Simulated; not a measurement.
# SnB2O6Mg, a composed functional: a self-consistent calculation at fixed positions

Program: an electronic-structure code (development build), plane waves with its own PAW datasets. The cell matches entry 1510753 of the Crystallography Open Database, at 1.002 times its volume per atom.

## Input

Lengths are in Å, energies in eV and positions fractional. Keys for the starting density, mixing and convergence are left out.

```yaml
crystal:
  lattice:
    - [2.355262, 4.079431, 0.0]
    - [-2.355262, 4.079431, 0.0]
    - [-2.355262, 1.359807, 4.980395]
  atoms:
    - { symbol: Sn, position: [0.5, 0.0, 0.5] }
    - { symbol: B, position: [0.27, 0.46, 0.81] }
    - { symbol: B, position: [0.73, 0.54, 0.19] }
    - { symbol: O, position: [0.524, 0.243, 0.735] }
    - { symbol: O, position: [0.233, 0.789, 0.735] }
    - { symbol: O, position: [0.978, 0.498, 0.735] }
    - { symbol: O, position: [0.476, 0.757, 0.265] }
    - { symbol: O, position: [0.767, 0.211, 0.265] }
    - { symbol: O, position: [0.022, 0.502, 0.265] }
    - { symbol: Mg, position: [0.0, 0.0, 0.0] }
kpoints:
  mp_grid: { grid: [5, 5, 4], shift: [0.0, 0.0, 0.0] }
magnetization:
  spin_polarized: false
scf:
  occupations: { method: fermi_dirac }
  lower_state_search: "off"
hamiltonian:
  pseudopotentials: { kind: paw }
  xc: { exchange: pbe, correlation: pbe }
basis:
  ecutwfc: 420
```

## Result

- Free energy: -11669.2512 eV per cell, -1166.9251 eV per atom (its zero depends on the PAW datasets)
- Energy extrapolated to zero smearing: -11669.2512 eV per cell
- Valence electrons: 66
- k-points at the start of the run: 51
- Spin: not polarised

Electrons near each atom are the smooth valence density's integral over a sphere (radii in Å: Sn 1.40, B 1.15, O 0.95, Mg 1.40). The spheres may overlap, only waves up to 11 Å⁻¹ are summed, and the values aren't ionic charges.

| Atom | Electrons |
|---|---|
| Sn 1 | 12.38 |
| B 2 | 5.83 |
| B 3 | 5.83 |
| O 4 | 5.93 |
| O 5 | 5.93 |
| O 6 | 5.93 |
| O 7 | 5.93 |
| O 8 | 5.93 |
| O 9 | 5.93 |
| Mg 10 | 9.38 |

Long-wave Fourier components of the smooth valence density, as its integral over the cell times exp(-iG·r), in electrons:

| h k l | d, Å | Re | Im |
|---|---|---|---|
| 0 0 1 | 4.980 | -4.09 | 0.00 |
| 0 1 1 | 3.935 | -1.02 | 0.00 |
| 1 0 0 | 3.935 | -1.02 | 0.00 |
| 1 1 0 | 3.935 | -1.02 | 0.00 |
| 0 1 0 | 3.580 | 6.76 | 0.00 |
| 1 0 -1 | 3.580 | 6.76 | 0.00 |
| 1 1 1 | 3.580 | 6.76 | 0.00 |
| 0 1 2 | 2.755 | 22.0 | 0.00 |
| 1 0 1 | 2.755 | 22.0 | 0.00 |
| 1 1 -1 | 2.755 | 22.0 | 0.00 |
| 0 0 2 | 2.490 | -11.3 | 0.00 |
| 0 1 -1 | 2.411 | -0.84 | 0.00 |
| 1 0 -2 | 2.411 | -0.84 | 0.00 |
| 1 1 2 | 2.411 | -0.84 | 0.00 |

This state isn't known to be the ground state.
